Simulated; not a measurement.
# LaSi2Pd2, HSE06: a self-consistent calculation at fixed positions

Program: an electronic-structure code (development build), plane waves with its own PAW datasets. The cell is a known structure type with other elements put in, then strained and with its atoms displaced. It was generated, and needn't be a real material.

## Input

Lengths are in Å, energies in eV and positions fractional. Keys for the starting density, mixing and convergence are left out.

```yaml
crystal:
  lattice:
    - [0.018067, 4.241042, -0.026011]
    - [4.169692, 0.018067, 0.010676]
    - [2.08135, 2.160081, -4.954097]
  atoms:
    - { symbol: La, position: [0.987595, 0.004915, 0.009119] }
    - { symbol: Si, position: [0.387243, 0.39324, 0.224579] }
    - { symbol: Si, position: [0.589161, 0.598683, 0.788598] }
    - { symbol: Pd, position: [0.772475, 0.254339, 0.493687] }
    - { symbol: Pd, position: [0.256556, 0.744628, 0.493968] }
kpoints:
  mp_grid: { grid: [3, 3, 2], shift: [0, 0, 0] }
magnetization:
  spin_polarized: false
scf:
  occupations: { method: fermi_dirac }
hamiltonian:
  pseudopotentials: { kind: paw }
  xc: hse06
basis:
  ecutwfc: 420
```

## Result

The hybrid ran on the mesh above. Its free energy and density were then corrected to a 5×5×4 mesh, by adding the change that a PBE run showed between the two meshes.

- Free energy: -21482.5045 eV per cell, -4296.5009 eV per atom (its zero depends on the PAW datasets)
- Valence electrons: 55
- k-points at the start of the run: 10
- Spin: not polarised

Electrons near each atom are the smooth valence density's integral over a sphere (radii in Å: La 1.40, Si 1.40, Pd 1.40). The spheres may overlap, only waves up to 11 Å⁻¹ are summed, and the values aren't ionic charges.

| Atom | Electrons |
|---|---|
| La 1 | 8.23 |
| Si 2 | 3.82 |
| Si 3 | 3.68 |
| Pd 4 | 17.53 |
| Pd 5 | 17.54 |

Long-wave Fourier components of the smooth valence density, as the integral over the cell of the density times exp(-iG·r), in electrons:

| h k l | d, Å | Re | Im |
|---|---|---|---|
| 0 0 1 | 4.946 | -22.1 | -1.65 |
| 1 0 1 | 3.915 | 1.58 | 0.09 |
| 1 0 0 | 3.880 | 4.04 | 0.10 |
| 0 1 0 | 3.849 | 1.84 | -0.26 |
| 0 1 1 | 3.835 | 3.67 | -0.43 |
| 1 1 1 | 2.986 | -17.2 | 1.24 |
| 1 -1 0 | 2.960 | -17.2 | 2.72 |
| 1 0 2 | 2.619 | 4.61 | -0.12 |
| 0 1 -1 | 2.593 | 4.05 | 0.08 |
| 1 0 -1 | 2.588 | 2.32 | 0.58 |
| 0 1 2 | 2.580 | 2.83 | -0.50 |
| 1 1 2 | 2.562 | 23.2 | -0.41 |
| 1 -1 1 | 2.554 | 23.2 | -0.99 |
| 1 1 0 | 2.551 | 23.2 | -1.60 |

This state isn't known to be the ground state.
